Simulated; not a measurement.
# Cs2FeF6Na, r2SCAN: a self-consistent calculation at fixed positions

Program: an electronic-structure code (development build), plane waves with its own PAW datasets. The cell is strained, with displaced atoms. It was generated, and needn't be a real material.

## Input

Lengths are in Å, energies in eV and positions fractional. Keys for the starting density, mixing and convergence are left out.

```yaml
crystal:
  lattice:
    - [-0.125702, 4.290445, 4.242962]
    - [4.164067, -0.191546, 4.308806]
    - [4.036906, 4.229128, -0.064385]
  atoms:
    - { symbol: Cs, position: [0.234384, 0.218515, 0.32146] }
    - { symbol: Cs, position: [0.73522, 0.740221, 0.719055] }
    - { symbol: Fe, position: [0.008573, 0.998753, 0.005525], spin: 4.0 }
    - { symbol: F, position: [0.800899, 0.235096, 0.216401] }
    - { symbol: F, position: [0.218818, 0.766646, 0.25639] }
    - { symbol: F, position: [0.208307, 0.826941, 0.764702] }
    - { symbol: F, position: [0.772209, 0.155061, 0.825338] }
    - { symbol: F, position: [0.20872, 0.216363, 0.809897] }
    - { symbol: F, position: [0.751892, 0.780427, 0.21251] }
    - { symbol: Na, position: [0.517369, 0.493314, 0.512148] }
kpoints:
  mp_grid: { grid: [4, 4, 4], shift: [0.0, 0.5, 0.0] }
magnetization:
  spin_polarized: true
scf:
  occupations: { method: fermi_dirac, width: 0.0845 }
hamiltonian:
  pseudopotentials: { kind: paw }
  xc: r2scan
basis:
  ecutwfc: 500
```

## Result

- Free energy: -22215.1280 eV per cell, -2221.5128 eV per atom (its zero depends on the PAW datasets)
- Energy extrapolated to zero smearing: -22215.1280 eV per cell
- Valence electrons: 85
- k-points at the start of the run: 32
- Spin: collinear
- Total spin moment of the cell: about 5.0 μB

Electrons near each atom are the smooth valence density's integral over a sphere (radii in Å: Cs 1.40, Fe 1.40, F 0.96, Na 1.40). The spheres may overlap, only waves up to 11 Å⁻¹ are summed, and the values aren't ionic charges. The spin moments are the program's own, from other spheres that don't overlap.

| Atom | Electrons | Spin moment, μB |
|---|---|---|
| Cs 1 | 6.75 | 0.00 |
| Cs 2 | 6.73 | 0.00 |
| Fe 3 | 16.98 | 3.77 |
| F 4 | 6.78 | 0.10 |
| F 5 | 6.74 | 0.08 |
| F 6 | 6.85 | 0.14 |
| F 7 | 6.79 | 0.12 |
| F 8 | 6.80 | 0.13 |
| F 9 | 6.75 | 0.07 |
| Na 10 | 8.29 | 0.00 |

Long-wave Fourier components of the smooth valence density, as the integral over the cell of the density times exp(-iG·r), in electrons:

| h k l | d, Å | Re | Im |
|---|---|---|---|
| 0 1 0 | 5.080 | 17.2 | 0.30 |
| 1 0 0 | 4.982 | 13.5 | 0.35 |
| 0 0 1 | 4.881 | 10.8 | -0.43 |
| 1 1 1 | 4.787 | 11.2 | 0.02 |
| 1 0 1 | 4.348 | 24.1 | 1.52 |
| 1 1 0 | 4.307 | 22.9 | -4.42 |
| 0 1 1 | 4.158 | 24.4 | 0.04 |
| 0 1 -1 | 3.107 | 16.4 | -5.44 |
| 1 -1 0 | 3.098 | 16.6 | -0.08 |
| 2 1 1 | 3.015 | 12.3 | -6.69 |
| 1 0 -1 | 2.993 | 14.1 | 2.86 |
| 1 2 1 | 2.990 | 13.4 | 5.29 |
| 1 1 2 | 2.920 | 11.9 | 0.72 |
| 1 -1 1 | 2.676 | 4.25 | 4.97 |

This state isn't known to be the ground state.
